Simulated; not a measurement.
# Si2Os2Ho, PBEsol: a self-consistent calculation at fixed positions

Program: an electronic-structure code (development build), plane waves with its own PAW datasets. The cell matches entry 1538240 of the Crystallography Open Database, at 1.046 times its volume per atom.

## Input

Lengths are in Å, energies in eV and positions fractional. Keys for the starting density, mixing and convergence are left out.

```yaml
crystal:
  lattice:
    - [0.0, 4.18698, 0.0]
    - [4.18698, 0.0, 0.0]
    - [2.09349, 2.09349, -4.906463]
  atoms:
    - { symbol: Si, position: [0.381, 0.381, 0.238], spin: 0.0 }
    - { symbol: Si, position: [0.619, 0.619, 0.762], spin: 0.0 }
    - { symbol: Os, position: [0.75, 0.25, 0.5], spin: 2.0 }
    - { symbol: Os, position: [0.25, 0.75, 0.5], spin: 2.0 }
    - { symbol: Ho, position: [0.0, 0.0, 0.0], spin: 4.0 }
kpoints:
  mp_grid: { grid: [5, 5, 4], shift: [0.0, 0.0, 0.0] }
magnetization:
  spin_polarized: true
  magnetic_field: -9.58
scf:
  occupations: { method: tetrahedron }
hamiltonian:
  pseudopotentials: { kind: paw }
  xc: pbesol
basis:
  ecutwfc: 420
```

## Result

- Free energy: -34956.0254 eV per cell, -6991.2051 eV per atom (its zero depends on the PAW datasets)
- Valence electrons: 61
- k-points at the start of the run: 51 (the crystal's symmetry wasn't imposed)
- Spin: collinear
- Total spin moment of the cell: about -3.6 μB

Electrons near each atom are the smooth valence density's integral over a sphere (radii in Å: Si 1.40, Os 1.40, Ho 1.40). The spheres may overlap, only waves up to 11 Å⁻¹ are summed, and the values aren't ionic charges. The spin moments are the program's own, from other spheres that don't overlap.

| Atom | Electrons | Spin moment, μB |
|---|---|---|
| Si 1 | 3.96 | 0.00 |
| Si 2 | 3.96 | 0.00 |
| Os 3 | 14.98 | 0.00 |
| Os 4 | 14.98 | 0.00 |
| Ho 5 | 18.85 | -3.66 |

Long-wave Fourier components of the smooth valence density, as its integral over the cell times exp(-iG·r), in electrons:

| h k l | d, Å | Re | Im |
|---|---|---|---|
| 0 0 1 | 4.907 | -8.04 | 0.00 |
| 0 1 0 | 3.851 | 12.9 | 0.00 |
| 0 1 1 | 3.851 | 12.9 | 0.00 |
| 1 0 0 | 3.851 | 12.9 | 0.00 |
| 1 0 1 | 3.851 | 12.9 | 0.00 |
| 1 1 1 | 2.961 | -2.49 | 0.00 |
| 1 -1 0 | 2.961 | -2.49 | 0.00 |
| 0 1 2 | 2.578 | 12.8 | 0.00 |
| 0 1 -1 | 2.578 | 12.8 | 0.00 |
| 1 0 2 | 2.578 | 12.8 | 0.00 |
| 1 0 -1 | 2.578 | 12.8 | 0.00 |
| 1 1 0 | 2.535 | 26.7 | 0.00 |
| 1 1 2 | 2.535 | 26.7 | 0.00 |
| 1 -1 1 | 2.535 | 26.7 | 0.00 |

This state isn't known to be the ground state. An open f shell has many self-consistent states, and a run often ends in a higher one.
